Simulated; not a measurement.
# Re2Se2, PBE with spin-orbit coupling: a self-consistent calculation at fixed positions

Program: an electronic-structure code (development build), plane waves with its own PAW datasets. The cell is a known structure type with other elements put in, at an estimated volume. It was generated, and needn't be a real material.

## Input

Lengths are in Å, energies in eV and positions fractional. Keys for the starting density, mixing and convergence are left out.

```yaml
crystal:
  lattice:
    - [3.588633, 0.0, 0.0]
    - [0.0, 3.588633, 0.0]
    - [0.0, 0.0, 6.378668]
  atoms:
    - { symbol: Re, position: [0.0, 0.5, 0.19], spin: 2, spin_axis: [0.0, 0.0, 1.0] }
    - { symbol: Re, position: [0.5, 0.0, 0.81], spin: 2, spin_axis: [0.0, 0.0, 1.0] }
    - { symbol: Se, position: [0.0, 0.5, 0.69] }
    - { symbol: Se, position: [0.5, 0.0, 0.31] }
kpoints:
  mp_grid: { grid: [5, 5, 3], shift: [0.5, 0.5, 0.0] }
magnetization:
  noncollinear: true
  spin_orbit: true
scf:
  occupations: { method: gaussian, width: 0.0165 }
hamiltonian:
  pseudopotentials: { kind: paw_fr }
  xc: pbe
basis:
  ecutwfc: 420
```

## Result

- Free energy: -32723.6563 eV per cell, -8180.9141 eV per atom (its zero depends on the PAW datasets)
- Energy extrapolated to zero smearing: -32723.6558 eV per cell
- Valence electrons: 62
- k-points at the start of the run: 12
- Spin: spinor wavefunctions
- Total spin moment of the cell: about (0.0, 0.0, 0.2) μB

Electrons near each atom are the smooth valence density's integral over a sphere (radii in Å: Re 1.40, Se 1.40). The spheres may overlap, only waves up to 11 Å⁻¹ are summed, and the values aren't ionic charges. The spin moments are the program's own, under a smooth weight round each atom that overlaps its neighbours', so an atom can show some of a neighbour's spin and they needn't add up to the total.

| Atom | Electrons | Spin moment (x, y, z), μB |
|---|---|---|
| Re 1 | 13.29 | 0.00, 0.00, 0.06 |
| Re 2 | 13.29 | 0.00, 0.00, 0.06 |
| Se 3 | 15.05 | 0.00, 0.00, 0.00 |
| Se 4 | 15.05 | 0.00, 0.00, 0.00 |

Long-wave Fourier components of the smooth valence density, as its integral over the cell times exp(-iG·r), in electrons:

| h k l | d, Å | Re | Im |
|---|---|---|---|
| 0 0 1 | 6.379 | -1.14 | 0.00 |
| 0 0 2 | 3.189 | -29.0 | 0.00 |
| 0 1 1 | 3.128 | 0.00 | -4.75 |
| 0 1 -1 | 3.128 | 0.00 | 4.75 |
| 1 0 1 | 3.128 | 0.00 | 4.75 |
| 1 0 -1 | 3.128 | 0.00 | -4.75 |
| 1 1 0 | 2.538 | -32.6 | 0.00 |
| 1 -1 0 | 2.538 | -32.6 | 0.00 |
| 0 1 2 | 2.384 | 0.00 | 20.8 |
| 0 1 -2 | 2.384 | 0.00 | -20.8 |
| 1 0 2 | 2.384 | 0.00 | -20.8 |
| 1 0 -2 | 2.384 | 0.00 | 20.8 |
| 1 1 1 | 2.358 | 2.30 | 0.00 |
| 1 1 -1 | 2.358 | 2.30 | 0.00 |

This state isn't known to be the ground state.
